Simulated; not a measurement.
# Hg2Cl2, HSE06 with spin-orbit coupling: a self-consistent calculation at fixed positions

Program: an electronic-structure code (development build), plane waves with its own PAW datasets. The cell is strained, with displaced atoms. It was generated, and needn't be a real material.

## Input

Lengths are in Å, energies in eV and positions fractional. Keys for the starting density, mixing and convergence are left out.

```yaml
crystal:
  lattice:
    - [-0.020015, 4.485975, 0.042135]
    - [4.569822, -0.020015, 0.008506]
    - [2.264549, 2.181691, -5.40077]
  atoms:
    - { symbol: Hg, position: [0.102487, 0.085185, 0.797304] }
    - { symbol: Hg, position: [0.858822, 0.888782, 0.267479] }
    - { symbol: Cl, position: [0.336617, 0.330205, 0.338851] }
    - { symbol: Cl, position: [0.678256, 0.630105, 0.720391] }
kpoints:
  mp_grid: { grid: [3, 3, 2], shift: [0, 0, 0] }
magnetization:
  noncollinear: true
  spin_orbit: true
scf:
  occupations: { method: cold, width: 0.1005 }
hamiltonian:
  pseudopotentials: { kind: paw_fr }
  xc: hse06
basis:
  ecutwfc: 420
```

## Result

The hybrid ran on the mesh above. Its free energy and density were then corrected to a 4×4×4 mesh, by adding the change that a PBE run showed between the two meshes.

- Free energy: -29826.5041 eV per cell, -7456.6260 eV per atom (its zero depends on the PAW datasets)
- Valence electrons: 54
- k-points at the start of the run: 10
- Spin: spinor wavefunctions, with every site's spin moment under 0.01 μB

Electrons near each atom are the smooth valence density's integral over a sphere (radii in Å: Hg 1.40, Cl 1.28). The spheres may overlap, only waves up to 11 Å⁻¹ are summed, and the values aren't ionic charges.

| Atom | Electrons |
|---|---|
| Hg 1 | 18.52 |
| Hg 2 | 18.52 |
| Cl 3 | 6.20 |
| Cl 4 | 6.20 |

Long-wave Fourier components of the smooth valence density, as the integral over the cell of the density times exp(-iG·r), in electrons:

| h k l | d, Å | Re | Im |
|---|---|---|---|
| 0 0 1 | 5.425 | -0.85 | 0.10 |
| 0 1 0 | 4.217 | 19.4 | 1.34 |
| 0 1 1 | 4.206 | 14.7 | -2.12 |
| 1 0 0 | 4.173 | 17.4 | 2.90 |
| 1 0 1 | 4.118 | 17.0 | -0.45 |
| 1 -1 0 | 3.215 | 33.6 | -0.27 |
| 1 1 1 | 3.187 | 33.6 | -0.83 |
| 1 0 -1 | 2.842 | -7.53 | -3.80 |
| 0 1 -1 | 2.841 | -5.26 | -1.38 |
| 0 1 2 | 2.831 | -9.32 | 3.66 |
| 1 0 2 | 2.790 | -7.41 | 1.34 |
| 1 -1 -1 | 2.779 | -4.13 | -0.31 |
| 1 1 0 | 2.767 | 1.69 | 0.70 |
| 1 -1 1 | 2.753 | 4.18 | -0.38 |

This state isn't known to be the ground state.
